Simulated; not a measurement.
# Dy2H6O6, PBE: a self-consistent calculation at fixed positions

Program: an electronic-structure code (development build), plane waves with its own PAW datasets. The cell matches entry 4031385 of the Crystallography Open Database, at 1.024 times its volume per atom.

## Input

Lengths are in Å, energies in eV and positions fractional. Keys for the starting density, mixing and convergence are left out.

```yaml
crystal:
  lattice:
    - [6.336486, 0.0, 0.0]
    - [-3.168243, 5.487562, 0.0]
    - [0.0, 0.0, 3.605729]
  atoms:
    - { symbol: Dy, position: [0.33333, 0.66667, 0.25] }
    - { symbol: Dy, position: [0.66666, 0.33333, 0.75] }
    - { symbol: H, position: [0.29, 0.15, 0.25] }
    - { symbol: H, position: [0.14, 0.29, 0.75] }
    - { symbol: H, position: [0.85, 0.14, 0.25] }
    - { symbol: H, position: [0.71, 0.85, 0.75] }
    - { symbol: H, position: [0.86, 0.71, 0.25] }
    - { symbol: H, position: [0.15, 0.86, 0.75] }
    - { symbol: O, position: [0.3947, 0.3109, 0.25] }
    - { symbol: O, position: [0.0838, 0.3947, 0.75] }
    - { symbol: O, position: [0.6891, 0.0838, 0.25] }
    - { symbol: O, position: [0.6053, 0.6891, 0.75] }
    - { symbol: O, position: [0.9162, 0.6053, 0.25] }
    - { symbol: O, position: [0.3109, 0.9162, 0.75] }
kpoints:
  mp_grid: { grid: [4, 4, 5], shift: [0.0, 0.0, 0.0] }
magnetization:
  spin_polarized: false
scf:
  occupations: { method: fermi_dirac }
  lower_state_search: "off"
hamiltonian:
  pseudopotentials: { kind: paw }
  xc: pbe
basis:
  ecutwfc: 420
```

## Result

- Free energy: -24712.0512 eV per cell, -1765.1465 eV per atom (its zero depends on the PAW datasets)
- Energy extrapolated to zero smearing: -24711.2571 eV per cell
- Valence electrons: 82
- k-points at the start of the run: 12
- Spin: not polarised

Electrons near each atom are the smooth valence density's integral over a sphere (radii in Å: Dy 1.40, H 0.66, O 0.95). The spheres may overlap, only waves up to 11 Å⁻¹ are summed, and the values aren't ionic charges.

| Atom | Electrons |
|---|---|
| Dy 1 | 17.74 |
| Dy 2 | 17.74 |
| H 3 | 1.27 |
| H 4 | 1.27 |
| H 5 | 1.27 |
| H 6 | 1.27 |
| H 7 | 1.27 |
| H 8 | 1.27 |
| O 9 | 5.91 |
| O 10 | 5.91 |
| O 11 | 5.91 |
| O 12 | 5.91 |
| O 13 | 5.91 |
| O 14 | 5.91 |

Long-wave Fourier components of the smooth valence density, as its integral over the cell times exp(-iG·r), in electrons:

| h k l | d, Å | Re | Im |
|---|---|---|---|
| 0 1 0 | 5.488 | -18.7 | 0.00 |
| 1 0 0 | 5.488 | -18.7 | 0.00 |
| 1 -1 0 | 5.488 | -18.7 | 0.00 |
| 2 -1 0 | 3.168 | 14.6 | 0.00 |
| 1 1 0 | 3.168 | 14.6 | 0.00 |
| 1 -2 0 | 3.168 | 14.6 | 0.00 |
| 0 1 1 | 3.013 | 13.8 | 0.00 |
| 0 1 -1 | 3.013 | -13.8 | 0.00 |
| 1 0 1 | 3.013 | -13.8 | 0.00 |
| 1 0 -1 | 3.013 | 13.8 | 0.00 |
| 1 -1 1 | 3.013 | 13.8 | 0.00 |
| 1 -1 -1 | 3.013 | -13.8 | 0.00 |
| 0 2 0 | 2.744 | -13.1 | 0.00 |
| 2 0 0 | 2.744 | -13.1 | 0.00 |

This state isn't known to be the ground state.
